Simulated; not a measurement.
# C2Cl2O5Pb2, a composed functional: a self-consistent calculation at fixed positions

Program: an electronic-structure code (development build), plane waves with its own PAW datasets. The cell is a crystal's, with a point defect. It was generated, and needn't be a real material.

## Input

Lengths are in Å, energies in eV and positions fractional. Keys for the starting density, mixing and convergence are left out.

```yaml
crystal:
  lattice:
    - [3.036905, 3.021636, -0.002356]
    - [3.036329, -3.021053, -0.005193]
    - [0.890138, -0.004448, -9.521436]
  atoms:
    - { symbol: C, position: [0.632567, 0.346416, 0.499511] }
    - { symbol: C, position: [0.358911, 0.62237, 0.496402] }
    - { symbol: Cl, position: [0.276381, 0.27266, 0.886417] }
    - { symbol: Cl, position: [0.714377, 0.726566, 0.115045] }
    - { symbol: O, position: [0.797123, 0.329871, 0.60734] }
    - { symbol: O, position: [0.672133, 0.198031, 0.391476] }
    - { symbol: O, position: [0.218115, 0.674341, 0.397198] }
    - { symbol: O, position: [0.315489, 0.78837, 0.615508] }
    - { symbol: Pb, position: [0.765905, 0.758379, 0.777859] }
    - { symbol: Pb, position: [0.222627, 0.228095, 0.229663] }
    - { symbol: O, position: [0.82998, 0.826525, 0.486564] }
kpoints:
  mp_grid: { grid: [4, 4, 2], shift: [0.0, 0.0, 0.0] }
magnetization:
  spin_polarized: false
scf:
  occupations: { method: fermi_dirac }
  lower_state_search: "off"
hamiltonian:
  pseudopotentials: { kind: paw }
  xc: { exchange: { b88: 0.47, slater: 0.53 }, correlation: lyp }
total_charge: -1
basis:
  ecutwfc: 420
```

## Result

- Free energy: -28772.5740 eV per cell, -2615.6885 eV per atom (its zero depends on the PAW datasets)
- Energy extrapolated to zero smearing: -28772.4999 eV per cell
- Valence electrons: 81
- k-points at the start of the run: 20
- Spin: not polarised

Electrons near each atom are the smooth valence density's integral over a sphere (radii in Å: C 1.06, Cl 1.28, O 0.95, Pb 1.40). The spheres may overlap, only waves up to 11 Å⁻¹ are summed, and the values aren't ionic charges.

| Atom | Electrons |
|---|---|
| C 1 | 5.40 |
| C 2 | 5.48 |
| Cl 3 | 6.18 |
| Cl 4 | 6.18 |
| O 5 | 5.90 |
| O 6 | 5.94 |
| O 7 | 6.09 |
| O 8 | 5.77 |
| Pb 9 | 11.79 |
| Pb 10 | 11.78 |
| O 11 | 5.43 |

Long-wave Fourier components of the smooth valence density, as its integral over the cell times exp(-iG·r), in electrons:

| h k l | d, Å | Re | Im |
|---|---|---|---|
| 0 0 1 | 9.520 | -17.7 | -0.30 |
| 0 0 2 | 4.760 | -2.66 | 1.69 |
| 1 0 0 | 4.275 | -2.47 | 4.22 |
| 0 1 0 | 4.274 | -2.80 | 4.62 |
| 0 1 1 | 4.001 | -10.6 | -5.11 |
| 1 0 1 | 3.999 | -10.4 | -3.95 |
| 1 0 -1 | 3.807 | 13.0 | -3.57 |
| 0 1 -1 | 3.804 | 14.1 | -2.60 |
| 0 1 2 | 3.292 | -0.13 | 4.32 |
| 1 0 2 | 3.290 | -0.52 | 3.75 |
| 0 0 3 | 3.173 | -11.3 | -1.05 |
| 1 0 -2 | 3.081 | -5.34 | 4.22 |
| 0 1 -2 | 3.079 | -5.51 | 3.02 |
| 1 1 0 | 3.023 | -6.29 | 2.97 |

This state isn't known to be the ground state.
